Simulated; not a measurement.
# CsTa3O10Ca2, r2SCAN: a self-consistent calculation at fixed positions

Program: an electronic-structure code (development build), plane waves with its own PAW datasets. The cell is disordered. It was generated, and needn't be a real material.

## Input

Lengths are in Å, energies in eV and positions fractional. Keys for the starting density, mixing and convergence are left out.

```yaml
crystal:
  lattice:
    - [7.148063, 0.647435, -0.146339]
    - [0.672801, 6.357747, 1.3761]
    - [-0.213411, 1.209702, 5.868476]
  atoms:
    - { symbol: Cs, position: [0.959736, 0.774206, 0.989015] }
    - { symbol: Ta, position: [0.769747, 0.271314, 0.270878] }
    - { symbol: Ta, position: [0.39012, 0.359944, 0.464613] }
    - { symbol: Ta, position: [0.415486, 0.892179, 0.890241] }
    - { symbol: O, position: [0.031122, 0.903435, 0.420491] }
    - { symbol: O, position: [0.155042, 0.069155, 0.196598] }
    - { symbol: O, position: [0.643144, 0.025394, 0.616039] }
    - { symbol: O, position: [0.202733, 0.027203, 0.511639] }
    - { symbol: O, position: [0.081685, 0.233001, 0.656636] }
    - { symbol: O, position: [0.901775, 0.388944, 0.889033] }
    - { symbol: O, position: [0.695766, 0.184999, 0.929286] }
    - { symbol: O, position: [0.404588, 0.999163, 0.229187] }
    - { symbol: Ca, position: [0.385486, 0.411151, 0.941481] }
    - { symbol: Ca, position: [0.663827, 0.673056, 0.468529] }
    - { symbol: O, position: [0.83919, 0.263615, 0.6934] }
    - { symbol: O, position: [0.087097, 0.311849, 0.342436] }
kpoints:
  mp_grid: { grid: [3, 3, 4], shift: [0.5, 0.5, 0.0] }
magnetization:
  spin_polarized: false
scf:
  occupations: { method: fermi_dirac, width: 0.0122 }
  lower_state_search: "off"
hamiltonian:
  pseudopotentials: { kind: paw }
  xc: r2scan
basis:
  ecutwfc: 500
```

## Result

- Free energy: -44815.0188 eV per cell, -2800.9387 eV per atom (its zero depends on the PAW datasets)
- Energy extrapolated to zero smearing: -44815.0155 eV per cell
- Valence electrons: 128
- k-points at the start of the run: 19
- Spin: not polarised

Electrons near each atom are the smooth valence density's integral over a sphere (radii in Å: Cs 1.40, Ta 1.40, O 0.95, Ca 1.40). The spheres may overlap, only waves up to 11 Å⁻¹ are summed, and the values aren't ionic charges.

| Atom | Electrons |
|---|---|
| Cs 1 | 6.75 |
| Ta 2 | 10.65 |
| Ta 3 | 10.87 |
| Ta 4 | 10.69 |
| O 5 | 5.42 |
| O 6 | 5.35 |
| O 7 | 5.54 |
| O 8 | 5.44 |
| O 9 | 5.40 |
| O 10 | 5.43 |
| O 11 | 5.49 |
| O 12 | 5.49 |
| Ca 13 | 8.57 |
| Ca 14 | 8.42 |
| O 15 | 5.44 |
| O 16 | 5.50 |

Long-wave Fourier components of the smooth valence density, as its integral over the cell times exp(-iG·r), in electrons:

| h k l | d, Å | Re | Im |
|---|---|---|---|
| 1 0 0 | 7.000 | -3.37 | -0.39 |
| 0 1 0 | 5.853 | 12.3 | -28.3 |
| 0 0 1 | 5.457 | -7.99 | -2.21 |
| 0 1 1 | 5.204 | -3.87 | 5.22 |
| 1 1 0 | 5.069 | 3.54 | -14.7 |
| 1 0 -1 | 4.587 | 1.69 | 4.51 |
| 1 1 1 | 4.339 | 0.30 | 1.79 |
| 1 -1 0 | 4.073 | -1.60 | -1.54 |
| 1 0 1 | 4.067 | -8.04 | -2.39 |
| 1 -1 -1 | 4.031 | -10.4 | 6.99 |
| 2 0 0 | 3.500 | -0.40 | 7.02 |
| 0 1 -1 | 3.359 | -1.28 | 6.15 |
| 2 1 0 | 3.344 | 3.61 | -1.77 |
| 1 1 -1 | 3.299 | 4.97 | 6.41 |

This state isn't known to be the ground state.
